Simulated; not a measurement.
# Na4S4C3N4, a composed functional: a self-consistent calculation at fixed positions

Program: an electronic-structure code (development build), plane waves with its own PAW datasets. The cell is a crystal's, with a point defect. It was generated, and needn't be a real material.

## Input

Lengths are in Å, energies in eV and positions fractional. Keys for the starting density, mixing and convergence are left out.

```yaml
crystal:
  lattice:
    - [13.043583, 0.172416, 0.015627]
    - [0.052704, 4.069685, -0.066412]
    - [0.00661, -0.091906, 5.891909]
  atoms:
    - { symbol: Na, position: [0.402631, 0.287683, 0.935058] }
    - { symbol: Na, position: [0.112572, 0.757427, 0.441942] }
    - { symbol: Na, position: [0.898964, 0.240744, 0.54576] }
    - { symbol: Na, position: [0.604757, 0.733277, 0.048138] }
    - { symbol: S, position: [0.19797, 0.257266, 0.117691] }
    - { symbol: S, position: [0.331448, 0.748982, 0.621142] }
    - { symbol: S, position: [0.693814, 0.231612, 0.379548] }
    - { symbol: S, position: [0.815404, 0.771238, 0.867463] }
    - { symbol: C, position: [0.108425, 0.23172, 0.887106] }
    - { symbol: C, position: [0.384863, 0.747586, 0.390134] }
    - { symbol: C, position: [0.882873, 0.749545, 0.116716] }
    - { symbol: "N", position: [0.067167, 0.284487, 0.703596] }
    - { symbol: "N", position: [0.437378, 0.754137, 0.214431] }
    - { symbol: "N", position: [0.561779, 0.241221, 0.799062] }
    - { symbol: "N", position: [0.939962, 0.757669, 0.29342] }
kpoints:
  mp_grid: { grid: [2, 5, 3], shift: [0.5, 0.5, 0.0] }
magnetization:
  spin_polarized: false
scf:
  occupations: { method: fermi_dirac, width: 0.0332 }
  lower_state_search: "off"
hamiltonian:
  pseudopotentials: { kind: paw }
  xc:
    exchange: { pbe: { weight: 1.0, kappa: 1.292, mu: 0.1373 } }
    correlation: lda
basis:
  ecutwfc: 420
```

## Result

- Free energy: -11864.0604 eV per cell, -790.9374 eV per atom (its zero depends on the PAW datasets)
- Energy extrapolated to zero smearing: -11864.0375 eV per cell
- Valence electrons: 92
- k-points at the start of the run: 15
- Spin: not polarised

Electrons near each atom are the smooth valence density's integral over a sphere (radii in Å: Na 1.40, S 1.32, C 1.06, N 1.02). The spheres may overlap, only waves up to 11 Å⁻¹ are summed, and the values aren't ionic charges.

| Atom | Electrons |
|---|---|
| Na 1 | 8.33 |
| Na 2 | 8.22 |
| Na 3 | 8.27 |
| Na 4 | 8.26 |
| S 5 | 5.41 |
| S 6 | 5.90 |
| S 7 | 4.87 |
| S 8 | 5.50 |
| C 9 | 4.41 |
| C 10 | 4.79 |
| C 11 | 4.34 |
| N 12 | 5.19 |
| N 13 | 5.18 |
| N 14 | 4.22 |
| N 15 | 5.09 |

Long-wave Fourier components of the smooth valence density, as its integral over the cell times exp(-iG·r), in electrons:

| h k l | d, Å | Re | Im |
|---|---|---|---|
| 1 0 0 | 13.040 | 1.84 | -2.54 |
| 2 0 0 | 6.520 | 9.24 | 4.38 |
| 0 0 1 | 5.890 | 1.94 | -1.85 |
| 1 0 1 | 5.373 | -16.1 | 2.47 |
| 1 0 -1 | 5.362 | -18.4 | 1.59 |
| 2 0 1 | 4.377 | 0.01 | -2.18 |
| 2 0 -1 | 4.364 | 1.33 | -4.23 |
| 3 0 0 | 4.347 | -2.74 | -3.48 |
| 0 1 0 | 4.067 | -1.09 | 3.32 |
| 1 1 0 | 3.912 | 0.53 | -0.86 |
| 1 -1 0 | 3.854 | 3.36 | 4.52 |
| 3 0 1 | 3.502 | -0.18 | 2.04 |
| 3 0 -1 | 3.493 | -6.14 | 3.23 |
| 2 1 0 | 3.492 | -1.62 | -0.23 |

This state isn't known to be the ground state.
